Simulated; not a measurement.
# Mg2Tl2Ca, a composed functional: a self-consistent calculation at fixed positions

Program: an electronic-structure code (development build), plane waves with its own PAW datasets. The cell is a known structure type with other elements put in, at an estimated volume. It was generated, and needn't be a real material.

## Input

Lengths are in Å, energies in eV and positions fractional. Keys for the starting density, mixing and convergence are left out.

```yaml
crystal:
  lattice:
    - [2.289082, 3.964806, 0.0]
    - [-2.289082, 3.964806, 0.0]
    - [0.0, 0.0, 7.433466]
  atoms:
    - { symbol: Mg, position: [0.3333, 0.3334, 0.6299] }
    - { symbol: Mg, position: [0.6667, 0.6666, 0.3701] }
    - { symbol: Tl, position: [0.3333, 0.3334, 0.2422] }
    - { symbol: Tl, position: [0.6667, 0.6666, 0.7578] }
    - { symbol: Ca, position: [0.0, 0.0, 0.0] }
kpoints:
  mp_grid: { grid: [3, 3, 1], shift: [0, 0, 0] }
magnetization:
  spin_polarized: false
scf:
  occupations: { method: fermi_dirac }
hamiltonian:
  pseudopotentials: { kind: paw }
  xc: { exchange: pbe, correlation: pbe, exx: { coeff: 0.313 } }
basis:
  ecutwfc: 420
```

## Result

The hybrid ran on the mesh above. Its free energy and density were then corrected to a 5×5×3 mesh, by adding the change that a PBE run showed between the two meshes.

- Free energy: -28556.6146 eV per cell, -5711.3229 eV per atom (its zero depends on the PAW datasets)
- Valence electrons: 56
- k-points at the start of the run: 4
- Spin: not polarised

Electrons near each atom are the smooth valence density's integral over a sphere (radii in Å: Mg 1.40, Tl 1.40, Ca 1.40). The spheres may overlap, only waves up to 11 Å⁻¹ are summed, and the values aren't ionic charges.

| Atom | Electrons |
|---|---|
| Mg 1 | 8.96 |
| Mg 2 | 8.96 |
| Tl 3 | 11.45 |
| Tl 4 | 11.45 |
| Ca 5 | 8.38 |

Long-wave Fourier components of the smooth valence density, as its integral over the cell times exp(-iG·r), in electrons:

| h k l | d, Å | Re | Im |
|---|---|---|---|
| 0 0 1 | 7.434 | -2.76 | 0.00 |
| 0 1 0 | 3.965 | -9.99 | 0.00 |
| 1 1 0 | 3.965 | -9.96 | 0.00 |
| 1 0 0 | 3.965 | -9.96 | 0.00 |
| 0 0 2 | 3.717 | -11.3 | 0.00 |
| 0 1 1 | 3.498 | 6.59 | 0.00 |
| 0 1 -1 | 3.498 | 15.3 | 0.00 |
| 1 1 1 | 3.498 | 15.3 | 0.00 |
| 1 1 -1 | 3.498 | 6.58 | 0.00 |
| 1 0 1 | 3.498 | 6.58 | 0.00 |
| 1 0 -1 | 3.498 | 15.3 | 0.00 |
| 0 1 2 | 2.712 | -1.07 | 0.00 |
| 0 1 -2 | 2.712 | 24.2 | 0.00 |
| 1 1 2 | 2.712 | 24.2 | 0.00 |

This state isn't known to be the ground state.
